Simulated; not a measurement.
# Cu6S4Sc2, a composed functional +U: a self-consistent calculation at fixed positions

Program: an electronic-structure code (development build), plane waves with its own PAW datasets. The cell is a known structure type with other elements put in, at an estimated volume. It was generated, and needn't be a real material.

## Input

Lengths are in Å, energies in eV and positions fractional. Keys for the starting density, mixing and convergence are left out.

```yaml
crystal:
  lattice:
    - [0.0, 3.755459, 0.0]
    - [7.029828, -1.87773, 0.0]
    - [3.105021, 0.0, -7.141073]
  atoms:
    - { symbol: Cu, position: [0.0606, 0.1212, 0.5979] }
    - { symbol: Cu, position: [0.9394, 0.8788, 0.4021] }
    - { symbol: S, position: [0.1953, 0.3906, 0.3153] }
    - { symbol: S, position: [0.8047, 0.6094, 0.6847] }
    - { symbol: Cu, position: [0.6884, 0.3768, 0.5735] }
    - { symbol: Cu, position: [0.3116, 0.6232, 0.4265] }
    - { symbol: Sc, position: [0.1346, 0.2692, 0.9567] }
    - { symbol: Sc, position: [0.8654, 0.7308, 0.0433] }
    - { symbol: Cu, position: [0.5964, 0.1928, 0.3564] }
    - { symbol: Cu, position: [0.4036, 0.8072, 0.6436] }
    - { symbol: S, position: [0.5204, 0.0408, 0.7605] }
    - { symbol: S, position: [0.4796, 0.9592, 0.2395] }
kpoints:
  mp_grid: { grid: [5, 3, 3], shift: [0.0, 0.0, 0.5] }
magnetization:
  spin_polarized: false
scf:
  occupations: { method: fermi_dirac }
  lower_state_search: "off"
hamiltonian:
  pseudopotentials: { kind: paw }
  xc:
    exchange: { pbe: { weight: 1.0, kappa: 1.244, mu: 0.1759 } }
    correlation: pbesol
  hubbard:
    projectors: all-electron-ortho-atomic
    sites: [{ species: Cu, l: d, u_eff: 5.76 }]
basis:
  ecutwfc: 420
```

## Result

- Free energy: -47534.1101 eV per cell, -3961.1758 eV per atom (its zero depends on the PAW datasets)
- Energy extrapolated to zero smearing: -47534.0048 eV per cell
- Valence electrons: 160
- k-points at the start of the run: 23
- Spin: not polarised

Electrons near each atom are the smooth valence density's integral over a sphere (radii in Å: Cu 1.40, S 1.32, Sc 1.40). The spheres may overlap, only waves up to 11 Å⁻¹ are summed, and the values aren't ionic charges.

| Atom | Electrons |
|---|---|
| Cu 1 | 19.18 |
| Cu 2 | 19.18 |
| S 3 | 5.61 |
| S 4 | 5.61 |
| Cu 5 | 19.13 |
| Cu 6 | 19.13 |
| Sc 7 | 9.25 |
| Sc 8 | 9.25 |
| Cu 9 | 19.06 |
| Cu 10 | 19.06 |
| S 11 | 5.66 |
| S 12 | 5.66 |

Eigenvalues of the Hubbard occupation matrices (for one spin):

- Cu 1 3d: 0.97 0.98 0.98 0.99 0.99
- Cu 2 3d: 0.97 0.98 0.98 0.99 0.99
- Cu 5 3d: 0.97 0.98 0.99 0.99 0.99
- Cu 6 3d: 0.97 0.98 0.99 0.99 0.99
- Cu 9 3d: 0.97 0.98 0.99 0.99 0.99
- Cu 10 3d: 0.97 0.98 0.99 0.99 0.99

Long-wave Fourier components of the smooth valence density, as its integral over the cell times exp(-iG·r), in electrons:

| h k l | d, Å | Re | Im |
|---|---|---|---|
| 0 0 1 | 7.141 | -68.8 | 0.00 |
| 0 1 0 | 6.447 | 12.5 | 0.00 |
| 0 1 1 | 6.161 | -3.64 | 0.00 |
| 0 1 -1 | 4.049 | -5.24 | 0.00 |
| 0 1 2 | 3.839 | -11.6 | 0.00 |
| 1 0 0 | 3.606 | -3.48 | 0.00 |
| 1 -1 0 | 3.606 | -3.48 | 0.00 |
| 0 0 2 | 3.571 | 23.2 | 0.00 |
| 0 2 1 | 3.509 | -4.41 | 0.00 |
| 1 0 1 | 3.373 | 14.4 | 0.00 |
| 1 -1 -1 | 3.373 | 14.4 | 0.00 |
| 0 2 0 | 3.223 | -27.1 | 0.00 |
| 1 0 -1 | 3.083 | 5.17 | 0.00 |
| 1 -1 1 | 3.083 | 5.17 | 0.00 |

This state isn't known to be the ground state.
